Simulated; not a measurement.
# EuCuGa3, PBE: a self-consistent calculation at fixed positions

Program: an electronic-structure code (development build), plane waves with its own PAW datasets. The cell matches entry 4344616 of the Crystallography Open Database, at 1.023 times its volume per atom.

## Input

Lengths are in Å, energies in eV and positions fractional. Keys for the starting density, mixing and convergence are left out.

```yaml
crystal:
  lattice:
    - [0.0, 4.29113, 0.0]
    - [4.29113, 0.0, 0.0]
    - [2.145565, 2.145565, -5.385348]
  atoms:
    - { symbol: Eu, position: [0.1352, 0.1352, 0.7296] }
    - { symbol: Cu, position: [0.52181, 0.52181, 0.95638] }
    - { symbol: Ga, position: [0.884, 0.384, 0.232] }
    - { symbol: Ga, position: [0.384, 0.884, 0.232] }
    - { symbol: Ga, position: [0.75099, 0.75099, 0.49802] }
kpoints:
  mp_grid: { grid: [5, 5, 4], shift: [0.0, 0.0, 0.5] }
magnetization:
  spin_polarized: false
scf:
  occupations: { method: fermi_dirac }
  lower_state_search: "off"
hamiltonian:
  pseudopotentials: { kind: paw }
  xc: pbe
basis:
  ecutwfc: 420
```

## Result

- Free energy: -26736.2762 eV per cell, -5347.2552 eV per atom (its zero depends on the PAW datasets)
- Energy extrapolated to zero smearing: -26735.8246 eV per cell
- Valence electrons: 75
- k-points at the start of the run: 30
- Spin: not polarised

Electrons near each atom are the smooth valence density's integral over a sphere (radii in Å: Eu 1.40, Cu 1.40, Ga 1.40). The spheres may overlap, only waves up to 11 Å⁻¹ are summed, and the values aren't ionic charges.

| Atom | Electrons |
|---|---|
| Eu 1 | 14.69 |
| Cu 2 | 18.56 |
| Ga 3 | 12.04 |
| Ga 4 | 12.04 |
| Ga 5 | 12.22 |

Long-wave Fourier components of the smooth valence density, as its integral over the cell times exp(-iG·r), in electrons:

| h k l | d, Å | Re | Im |
|---|---|---|---|
| 0 0 1 | 5.385 | 6.13 | -4.40 |
| 0 1 0 | 3.986 | -8.17 | 3.71 |
| 0 1 1 | 3.986 | -8.18 | -3.71 |
| 1 0 0 | 3.986 | -8.17 | 3.71 |
| 1 0 1 | 3.986 | -8.18 | -3.71 |
| 1 1 1 | 3.034 | 15.1 | 0.00 |
| 1 -1 0 | 3.034 | 15.1 | 0.00 |
| 0 1 2 | 2.754 | -20.3 | 8.03 |
| 0 1 -1 | 2.754 | -20.3 | -8.03 |
| 1 0 2 | 2.754 | -20.3 | 8.03 |
| 1 0 -1 | 2.754 | -20.3 | -8.03 |
| 0 0 2 | 2.693 | -4.64 | 1.41 |
| 1 1 0 | 2.644 | 1.71 | -28.7 |
| 1 1 2 | 2.644 | 1.71 | 28.7 |

This state isn't known to be the ground state.
